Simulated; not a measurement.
# Cr2O6Sr2, PBEsol: a self-consistent calculation at fixed positions

Program: an electronic-structure code (development build), plane waves with its own PAW datasets. The cell is a known structure type with other elements put in, at an estimated volume. It was generated, and needn't be a real material.

## Input

Lengths are in Å, energies in eV and positions fractional. Keys for the starting density, mixing and convergence are left out.

```yaml
crystal:
  lattice:
    - [0.0, 3.8572919, 3.8572919]
    - [3.8572919, 0.0, 3.8572919]
    - [3.8572919, 3.8572919, 0.0]
  atoms:
    - { symbol: Cr, position: [0.0, 0.0, 0.0], spin: 2.0 }
    - { symbol: Cr, position: [0.5, 0.5, 0.5], spin: 2.0 }
    - { symbol: O, position: [0.75, 0.25, 0.25] }
    - { symbol: O, position: [0.25, 0.75, 0.75] }
    - { symbol: O, position: [0.25, 0.75, 0.25] }
    - { symbol: O, position: [0.75, 0.25, 0.75] }
    - { symbol: O, position: [0.25, 0.25, 0.75] }
    - { symbol: O, position: [0.75, 0.75, 0.25] }
    - { symbol: Sr, position: [0.25, 0.25, 0.25] }
    - { symbol: Sr, position: [0.75, 0.75, 0.75] }
kpoints:
  mp_grid: { grid: [4, 4, 4], shift: [0.0, 0.0, 0.0] }
magnetization:
  spin_polarized: true
scf:
  occupations: { method: gaussian, width: 0.0905 }
hamiltonian:
  pseudopotentials: { kind: paw }
  xc: pbesol
basis:
  ecutwfc: 420
```

## Result

- Free energy: -17057.3276 eV per cell, -1705.7328 eV per atom (its zero depends on the PAW datasets)
- Energy extrapolated to zero smearing: -17057.3159 eV per cell
- Valence electrons: 84
- k-points at the start of the run: 36 (the crystal's symmetry wasn't imposed)
- Spin: collinear
- Total spin moment of the cell: about 0.0 μB

Electrons near each atom are the smooth valence density's integral over a sphere (radii in Å: Cr 1.40, O 0.95, Sr 1.40). The spheres may overlap, only waves up to 11 Å⁻¹ are summed, and the values aren't ionic charges. The spin moments are the program's own, from other spheres that don't overlap.

| Atom | Electrons | Spin moment, μB |
|---|---|---|
| Cr 1 | 14.54 | -1.40 |
| Cr 2 | 14.54 | 1.40 |
| O 3 | 5.68 | 0.00 |
| O 4 | 5.68 | 0.00 |
| O 5 | 5.68 | 0.00 |
| O 6 | 5.68 | 0.00 |
| O 7 | 5.68 | 0.00 |
| O 8 | 5.68 | 0.00 |
| Sr 9 | 8.08 | 0.00 |
| Sr 10 | 8.08 | 0.00 |

Long-wave Fourier components of the smooth valence density, as its integral over the cell times exp(-iG·r), in electrons:

| h k l | d, Å | Re | Im |
|---|---|---|---|
| 0 1 1 | 3.857 | 19.3 | 0.00 |
| 1 0 1 | 3.857 | 19.3 | 0.00 |
| 1 1 0 | 3.857 | 19.3 | 0.00 |
| 1 2 1 | 2.728 | 17.0 | 0.00 |
| 2 1 1 | 2.728 | 17.0 | 0.00 |
| 0 1 -1 | 2.728 | 17.0 | 0.00 |
| 1 0 -1 | 2.728 | 17.0 | 0.00 |
| 1 1 2 | 2.728 | 17.0 | 0.00 |
| 1 -1 0 | 2.728 | 17.0 | 0.00 |
| 0 0 2 | 2.227 | -11.9 | 0.00 |
| 0 2 0 | 2.227 | -11.9 | 0.00 |
| 2 0 0 | 2.227 | -11.9 | 0.00 |
| 2 2 2 | 2.227 | -11.9 | 0.00 |
| 0 2 2 | 1.929 | 33.7 | 0.00 |

This state isn't known to be the ground state.
